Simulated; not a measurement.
# PBr4, PBE: a self-consistent calculation at fixed positions

Program: an electronic-structure code (development build), plane waves with its own PAW datasets. The system is an isolated atom, molecule or cluster in a periodic box.

## Input

Lengths are in Å, energies in eV and positions fractional. Keys for the starting density, mixing and convergence are left out.

```yaml
crystal:
  lattice:
    - [9.919942, 0.0, 0.0]
    - [0.0, 9.919942, 0.0]
    - [0.0, 0.0, 9.919942]
  atoms:
    - { symbol: P, position: [0.5, 0.5, 0.5] }
    - { symbol: Br, position: [0.621769455, 0.621769455, 0.621769455] }
    - { symbol: Br, position: [0.621769455, 0.378230545, 0.378230545] }
    - { symbol: Br, position: [0.378230545, 0.621769455, 0.378230545] }
    - { symbol: Br, position: [0.378230545, 0.378230545, 0.621769455] }
kpoints:
  mp_grid: { grid: [1, 1, 1], shift: [0.0, 0.0, 0.0] }
magnetization:
  spin_polarized: false
scf:
  occupations: { method: fermi_dirac }
  lower_state_search: "off"
hamiltonian:
  pseudopotentials: { kind: paw }
  xc: pbe
basis:
  ecutwfc: 420
```

## Result

- Free energy: -11888.3664 eV per cell, -2377.6733 eV per atom (its zero depends on the PAW datasets)
- Energy extrapolated to zero smearing: -11888.2970 eV per cell
- Valence electrons: 33
- k-points at the start of the run: 1
- Spin: not polarised

Electrons near each atom are the smooth valence density's integral over a sphere (radii in Å: P 1.39, Br 1.40). The spheres may overlap, only waves up to 11 Å⁻¹ are summed, and the values aren't ionic charges.

| Atom | Electrons |
|---|---|
| P 1 | 5.64 |
| Br 2 | 6.24 |
| Br 3 | 6.24 |
| Br 4 | 6.24 |
| Br 5 | 6.24 |

Long-wave Fourier components of the smooth valence density, as its integral over the cell times exp(-iG·r), in electrons:

| h k l | d, Å | Re | Im |
|---|---|---|---|
| 0 0 1 | 9.920 | -23.0 | 0.00 |
| 0 1 0 | 9.920 | -23.0 | 0.00 |
| 1 0 0 | 9.920 | -23.0 | 0.00 |
| 0 1 1 | 7.014 | 16.3 | 0.00 |
| 0 1 -1 | 7.014 | 16.3 | 0.00 |
| 1 0 1 | 7.014 | 16.3 | 0.00 |
| 1 0 -1 | 7.014 | 16.3 | 0.00 |
| 1 1 0 | 7.014 | 16.3 | 0.00 |
| 1 -1 0 | 7.014 | 16.3 | 0.00 |
| 1 1 1 | 5.727 | -11.8 | -7.17 |
| 1 1 -1 | 5.727 | -11.8 | 7.17 |
| 1 -1 1 | 5.727 | -11.8 | 7.17 |
| 1 -1 -1 | 5.727 | -11.8 | -7.17 |
| 0 0 2 | 4.960 | 4.14 | 0.00 |

This state isn't known to be the ground state.
